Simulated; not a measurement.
# S4Ge, r2SCAN: a self-consistent calculation at fixed positions

Program: an electronic-structure code (development build), plane waves with its own PAW datasets. The cell is a known structure type with other elements put in, then strained and with its atoms displaced. It was generated, and needn't be a real material.

## Input

Lengths are in Å, energies in eV and positions fractional. Keys for the starting density, mixing and convergence are left out.

```yaml
crystal:
  lattice:
    - [-3.23698, 3.270678, 3.273428]
    - [3.164034, -3.339412, 3.269215]
    - [3.272579, 3.37501, -3.342161]
  atoms:
    - { symbol: S, position: [0.34577, 0.306622, 0.36462] }
    - { symbol: S, position: [0.659627, 0.980561, 0.010291] }
    - { symbol: S, position: [0.958594, 0.990537, 0.622024] }
    - { symbol: S, position: [0.999288, 0.615839, 0.025357] }
    - { symbol: Ge, position: [0.024782, 0.031777, 0.982067] }
kpoints:
  mp_grid: { grid: [4, 4, 4], shift: [0.5, 0.5, 0.0] }
magnetization:
  spin_polarized: false
scf:
  occupations: { method: fermi_dirac }
  lower_state_search: "off"
hamiltonian:
  pseudopotentials: { kind: paw }
  xc: r2scan
basis:
  ecutwfc: 500
```

## Result

- Free energy: -7920.5363 eV per cell, -1584.1073 eV per atom (its zero depends on the PAW datasets)
- Energy extrapolated to zero smearing: -7920.4293 eV per cell
- Valence electrons: 38
- k-points at the start of the run: 32
- Spin: not polarised

Electrons near each atom are the smooth valence density's integral over a sphere (radii in Å: S 1.32, Ge 1.40). The spheres may overlap, only waves up to 11 Å⁻¹ are summed, and the values aren't ionic charges.

| Atom | Electrons |
|---|---|
| S 1 | 5.40 |
| S 2 | 5.20 |
| S 3 | 5.44 |
| S 4 | 4.91 |
| Ge 5 | 14.42 |

Long-wave Fourier components of the smooth valence density, as its integral over the cell times exp(-iG·r), in electrons:

| h k l | d, Å | Re | Im |
|---|---|---|---|
| 0 1 -1 | 4.710 | 12.7 | -2.16 |
| 0 0 1 | 4.647 | 13.9 | 0.14 |
| 1 0 -1 | 4.639 | 14.7 | -2.11 |
| 1 0 0 | 4.614 | 15.0 | -0.63 |
| 1 -1 0 | 4.598 | 14.8 | 1.33 |
| 0 1 0 | 4.537 | 15.0 | -2.68 |
| 1 -1 1 | 3.322 | 1.54 | 2.69 |
| 1 1 -1 | 3.270 | 2.65 | -6.27 |
| 1 -1 -1 | 3.218 | 4.02 | -0.22 |
| 0 1 -2 | 2.730 | 6.50 | 0.85 |
| 1 1 -2 | 2.714 | 5.47 | 0.32 |
| 1 -2 1 | 2.689 | 8.54 | 7.22 |
| 1 0 -2 | 2.686 | 6.95 | 2.37 |
| 2 -1 0 | 2.673 | 6.74 | -4.51 |

This state isn't known to be the ground state.
